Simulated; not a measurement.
# O2Na5VIr, r2SCAN: a self-consistent calculation at fixed positions

Program: an electronic-structure code (development build), plane waves with its own PAW datasets. The cell is a known structure type with other elements put in, at an estimated volume. It was generated, and needn't be a real material.

## Input

Lengths are in Å, energies in eV and positions fractional. Keys for the starting density, mixing and convergence are left out.

```yaml
crystal:
  lattice:
    - [4.50945487, 0.0, 0.0]
    - [0.0, 4.50945487, 0.0]
    - [0.0, 0.0, 8.11890278]
  atoms:
    - { symbol: O, position: [0.0, 0.0, 0.2198] }
    - { symbol: O, position: [0.0, 0.0, 0.7802] }
    - { symbol: Na, position: [0.5, 0.0, 0.2622] }
    - { symbol: Na, position: [0.0, 0.5, 0.2622] }
    - { symbol: Na, position: [0.5, 0.0, 0.7378] }
    - { symbol: Na, position: [0.0, 0.5, 0.7378] }
    - { symbol: V, position: [0.0, 0.0, 0.0] }
    - { symbol: Na, position: [0.0, 0.0, 0.5] }
    - { symbol: Ir, position: [0.5, 0.5, 0.5] }
kpoints:
  mp_grid: { grid: [4, 4, 3], shift: [0.0, 0.0, 0.5] }
magnetization:
  spin_polarized: false
scf:
  occupations: { method: fermi_dirac }
  lower_state_search: "off"
hamiltonian:
  pseudopotentials: { kind: paw }
  xc: r2scan
basis:
  ecutwfc: 500
```

## Result

- Free energy: -23445.1846 eV per cell, -2605.0205 eV per atom (its zero depends on the PAW datasets)
- Energy extrapolated to zero smearing: -23445.0788 eV per cell
- Valence electrons: 87
- k-points at the start of the run: 12
- Spin: not polarised

Electrons near each atom are the smooth valence density's integral over a sphere (radii in Å: O 0.95, Na 1.40, V 1.40, Ir 1.40). The spheres may overlap, only waves up to 11 Å⁻¹ are summed, and the values aren't ionic charges.

| Atom | Electrons |
|---|---|
| O 1 | 5.75 |
| O 2 | 5.75 |
| Na 3 | 8.46 |
| Na 4 | 8.46 |
| Na 5 | 8.46 |
| Na 6 | 8.46 |
| V 7 | 12.83 |
| Na 8 | 8.45 |
| Ir 9 | 15.90 |

Long-wave Fourier components of the smooth valence density, as its integral over the cell times exp(-iG·r), in electrons:

| h k l | d, Å | Re | Im |
|---|---|---|---|
| 0 0 1 | 8.119 | -12.8 | 0.00 |
| 0 1 0 | 4.510 | 15.2 | 0.00 |
| 1 0 0 | 4.510 | 15.2 | 0.00 |
| 0 0 2 | 4.059 | -8.92 | 0.00 |
| 0 1 1 | 3.942 | 16.9 | 0.00 |
| 0 1 -1 | 3.942 | 16.9 | 0.00 |
| 1 0 1 | 3.942 | 16.9 | 0.00 |
| 1 0 -1 | 3.942 | 16.9 | 0.00 |
| 1 1 0 | 3.189 | 8.16 | 0.00 |
| 1 -1 0 | 3.189 | 8.16 | 0.00 |
| 0 1 2 | 3.017 | -3.68 | 0.00 |
| 0 1 -2 | 3.017 | -3.68 | 0.00 |
| 1 0 2 | 3.017 | -3.68 | 0.00 |
| 1 0 -2 | 3.017 | -3.68 | 0.00 |

This state isn't known to be the ground state.
